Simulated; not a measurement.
# Ba2Y2Ag2Te5Se, r2SCAN: a self-consistent calculation at fixed positions

Program: an electronic-structure code (development build), plane waves with its own PAW datasets. The cell is a crystal's, with a point defect. It was generated, and needn't be a real material.

## Input

Lengths are in Å, energies in eV and positions fractional. Keys for the starting density, mixing and convergence are left out.

```yaml
crystal:
  lattice:
    - [4.485469, -0.000537, -0.105045]
    - [2.243626, -7.161821, -0.044792]
    - [0.265963, 0.011798, -11.189354]
  atoms:
    - { symbol: Ba, position: [0.762385, 0.524671, 0.758369] }
    - { symbol: Ba, position: [0.117465, 0.494408, 0.261596] }
    - { symbol: "Y", position: [0.047119, 0.003725, 0.996733] }
    - { symbol: "Y", position: [0.077285, 0.010802, 0.495497] }
    - { symbol: Ag, position: [0.421319, 0.096675, 0.74976] }
    - { symbol: Ag, position: [0.540613, 0.896207, 0.267012] }
    - { symbol: Te, position: [0.331616, 0.258391, 0.92941] }
    - { symbol: Te, position: [0.66394, 0.731091, 0.470704] }
    - { symbol: Se, position: [0.581915, 0.693992, 0.019798] }
    - { symbol: Te, position: [0.334666, 0.294492, 0.598762] }
    - { symbol: Te, position: [0.120881, 0.830534, 0.74993] }
    - { symbol: Te, position: [0.857896, 0.140049, 0.250127] }
kpoints:
  mp_grid: { grid: [4, 3, 2], shift: [0.0, 0.0, 0.5] }
magnetization:
  spin_polarized: false
scf:
  occupations: { method: fermi_dirac }
hamiltonian:
  pseudopotentials: { kind: paw }
  xc: r2scan
total_charge: 2
basis:
  ecutwfc: 500
```

## Result

- Free energy: -75340.3393 eV per cell, -6278.3616 eV per atom (its zero depends on the PAW datasets)
- Energy extrapolated to zero smearing: -75340.2219 eV per cell
- Valence electrons: 174
- k-points at the start of the run: 12
- Spin: not polarised

Electrons near each atom are the smooth valence density's integral over a sphere (radii in Å: Ba 1.40, Y 1.40, Ag 1.40, Te 1.40, Se 1.40). The spheres may overlap, only waves up to 11 Å⁻¹ are summed, and the values aren't ionic charges.

| Atom | Electrons |
|---|---|
| Ba 1 | 7.41 |
| Ba 2 | 7.30 |
| Y 3 | 8.79 |
| Y 4 | 8.75 |
| Ag 5 | 18.63 |
| Ag 6 | 18.08 |
| Te 7 | 14.38 |
| Te 8 | 14.24 |
| Se 9 | 14.89 |
| Te 10 | 14.46 |
| Te 11 | 14.22 |
| Te 12 | 14.23 |

Long-wave Fourier components of the smooth valence density, as its integral over the cell times exp(-iG·r), in electrons:

| h k l | d, Å | Re | Im |
|---|---|---|---|
| 0 0 1 | 11.180 | -0.41 | 10.8 |
| 0 1 0 | 7.162 | 35.5 | 2.39 |
| 0 1 -1 | 6.036 | -15.8 | 1.01 |
| 0 1 1 | 6.025 | 11.4 | -5.56 |
| 0 0 2 | 5.590 | -17.5 | 5.10 |
| 0 1 -2 | 4.411 | -14.9 | 3.74 |
| 0 1 2 | 4.402 | -25.0 | 14.2 |
| 1 1 0 | 4.278 | -28.5 | -13.6 |
| 1 0 0 | 4.277 | -23.9 | -10.0 |
| 1 0 1 | 4.057 | 28.5 | -7.77 |
| 1 1 1 | 4.056 | -5.86 | -11.1 |
| 1 1 -1 | 3.937 | 19.8 | 0.60 |
| 1 0 -1 | 3.935 | -35.5 | 1.09 |
| 0 0 3 | 3.727 | 12.9 | 10.2 |

This state isn't known to be the ground state.
